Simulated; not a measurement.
# Mn2S4Ti4, PBE: a self-consistent calculation at fixed positions

Program: an electronic-structure code (development build), plane waves with its own PAW datasets. The cell is a known structure type with other elements put in, at an estimated volume. It was generated, and needn't be a real material.

## Input

Lengths are in Å, energies in eV and positions fractional. Keys for the starting density, mixing and convergence are left out.

```yaml
crystal:
  lattice:
    - [0.0, 0.0, 5.296629]
    - [6.266934, 0.0, 0.0]
    - [3.133467, 5.690118, -2.648314]
  atoms:
    - { symbol: Mn, position: [0.25, 0.0, 0.0] }
    - { symbol: Mn, position: [0.75, 0.0, 0.0] }
    - { symbol: S, position: [0.9047, 0.2732, 0.8094] }
    - { symbol: S, position: [0.0953, 0.7268, 0.1906] }
    - { symbol: S, position: [0.5953, 0.0826, 0.1906] }
    - { symbol: S, position: [0.4047, 0.9174, 0.8094] }
    - { symbol: Ti, position: [0.1504, 0.1924, 0.3008] }
    - { symbol: Ti, position: [0.8496, 0.8076, 0.6992] }
    - { symbol: Ti, position: [0.3496, 0.4932, 0.6992] }
    - { symbol: Ti, position: [0.6504, 0.5068, 0.3008] }
kpoints:
  mp_grid: { grid: [4, 4, 3], shift: [0.0, 0.5, 0.5] }
magnetization:
  spin_polarized: false
scf:
  occupations: { method: fermi_dirac, width: 0.0123 }
  lower_state_search: "off"
hamiltonian:
  pseudopotentials: { kind: paw }
  xc: pbe
basis:
  ecutwfc: 420
```

## Result

- Free energy: -21404.2468 eV per cell, -2140.4247 eV per atom (its zero depends on the PAW datasets)
- Energy extrapolated to zero smearing: -21404.2419 eV per cell
- Valence electrons: 102
- k-points at the start of the run: 24
- Spin: not polarised

Electrons near each atom are the smooth valence density's integral over a sphere (radii in Å: Mn 1.40, S 1.32, Ti 1.40). The spheres may overlap, only waves up to 11 Å⁻¹ are summed, and the values aren't ionic charges.

| Atom | Electrons |
|---|---|
| Mn 1 | 16.13 |
| Mn 2 | 16.13 |
| S 3 | 5.76 |
| S 4 | 5.76 |
| S 5 | 5.76 |
| S 6 | 5.76 |
| Ti 7 | 10.44 |
| Ti 8 | 10.44 |
| Ti 9 | 10.44 |
| Ti 10 | 10.44 |

Long-wave Fourier components of the smooth valence density, as its integral over the cell times exp(-iG·r), in electrons:

| h k l | d, Å | Re | Im |
|---|---|---|---|
| 0 0 1 | 5.690 | 21.0 | 0.00 |
| 0 1 0 | 5.490 | 20.4 | 0.00 |
| 0 1 1 | 5.490 | 20.4 | 0.00 |
| 1 1 -1 | 3.297 | 14.5 | 0.00 |
| 1 -1 -2 | 3.297 | -14.5 | 0.00 |
| 1 1 1 | 3.297 | -14.5 | 0.00 |
| 1 -1 0 | 3.297 | 14.5 | 0.00 |
| 0 1 2 | 3.245 | 36.9 | 0.00 |
| 0 1 -1 | 3.245 | 36.9 | 0.00 |
| 0 2 1 | 3.134 | 3.10 | 0.00 |
| 0 0 2 | 2.845 | -9.02 | 0.00 |
| 0 2 0 | 2.745 | 21.1 | 0.00 |
| 0 2 2 | 2.745 | 21.1 | 0.00 |
| 2 0 -1 | 2.648 | 14.5 | 0.00 |

This state isn't known to be the ground state.
